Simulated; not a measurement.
# As2Ag2Rb2, r2SCAN: a self-consistent calculation at fixed positions

Program: an electronic-structure code (development build), plane waves with its own PAW datasets. The cell is a known structure type with other elements put in, at an estimated volume. It was generated, and needn't be a real material.

## Input

Lengths are in Å, energies in eV and positions fractional. Keys for the starting density, mixing and convergence are left out.

```yaml
crystal:
  lattice:
    - [4.508509, 0.0, 0.0]
    - [0.0, 4.508509, 0.0]
    - [0.0, 0.0, 8.262867]
  atoms:
    - { symbol: As, position: [0.0, 0.5, 0.1884] }
    - { symbol: As, position: [0.5, 0.0, 0.8116] }
    - { symbol: Ag, position: [0.0, 0.0, 0.0] }
    - { symbol: Ag, position: [0.5, 0.5, 0.0] }
    - { symbol: Rb, position: [0.0, 0.5, 0.6434] }
    - { symbol: Rb, position: [0.5, 0.0, 0.3566] }
kpoints:
  mp_grid: { grid: [4, 4, 2], shift: [0.0, 0.0, 0.0] }
magnetization:
  spin_polarized: false
scf:
  occupations: { method: gaussian, width: 0.0164 }
  lower_state_search: "off"
hamiltonian:
  pseudopotentials: { kind: paw }
  xc: r2scan
basis:
  ecutwfc: 500
```

## Result

- Free energy: -31494.2628 eV per cell, -5249.0438 eV per atom (its zero depends on the PAW datasets)
- Energy extrapolated to zero smearing: -31494.2617 eV per cell
- Valence electrons: 86
- k-points at the start of the run: 12
- Spin: not polarised

Electrons near each atom are the smooth valence density's integral over a sphere (radii in Å: As 1.40, Ag 1.40, Rb 1.40). The spheres may overlap, only waves up to 11 Å⁻¹ are summed, and the values aren't ionic charges.

| Atom | Electrons |
|---|---|
| As 1 | 13.97 |
| As 2 | 13.97 |
| Ag 3 | 18.03 |
| Ag 4 | 18.03 |
| Rb 5 | 7.49 |
| Rb 6 | 7.49 |

Long-wave Fourier components of the smooth valence density, as its integral over the cell times exp(-iG·r), in electrons:

| h k l | d, Å | Re | Im |
|---|---|---|---|
| 0 0 1 | 8.263 | 36.8 | 0.00 |
| 0 0 2 | 4.131 | 10.2 | 0.00 |
| 0 1 1 | 3.958 | 0.00 | 13.2 |
| 0 1 -1 | 3.958 | 0.00 | -13.2 |
| 1 0 1 | 3.958 | 0.00 | -13.2 |
| 1 0 -1 | 3.958 | 0.00 | 13.2 |
| 1 1 0 | 3.188 | -3.60 | 0.00 |
| 1 -1 0 | 3.188 | -3.60 | 0.00 |
| 0 1 2 | 3.046 | 0.00 | 22.3 |
| 0 1 -2 | 3.046 | 0.00 | -22.3 |
| 1 0 2 | 3.046 | 0.00 | -22.3 |
| 1 0 -2 | 3.046 | 0.00 | 22.3 |
| 1 1 1 | 2.974 | 22.8 | 0.00 |
| 1 1 -1 | 2.974 | 22.8 | 0.00 |

This state isn't known to be the ground state.
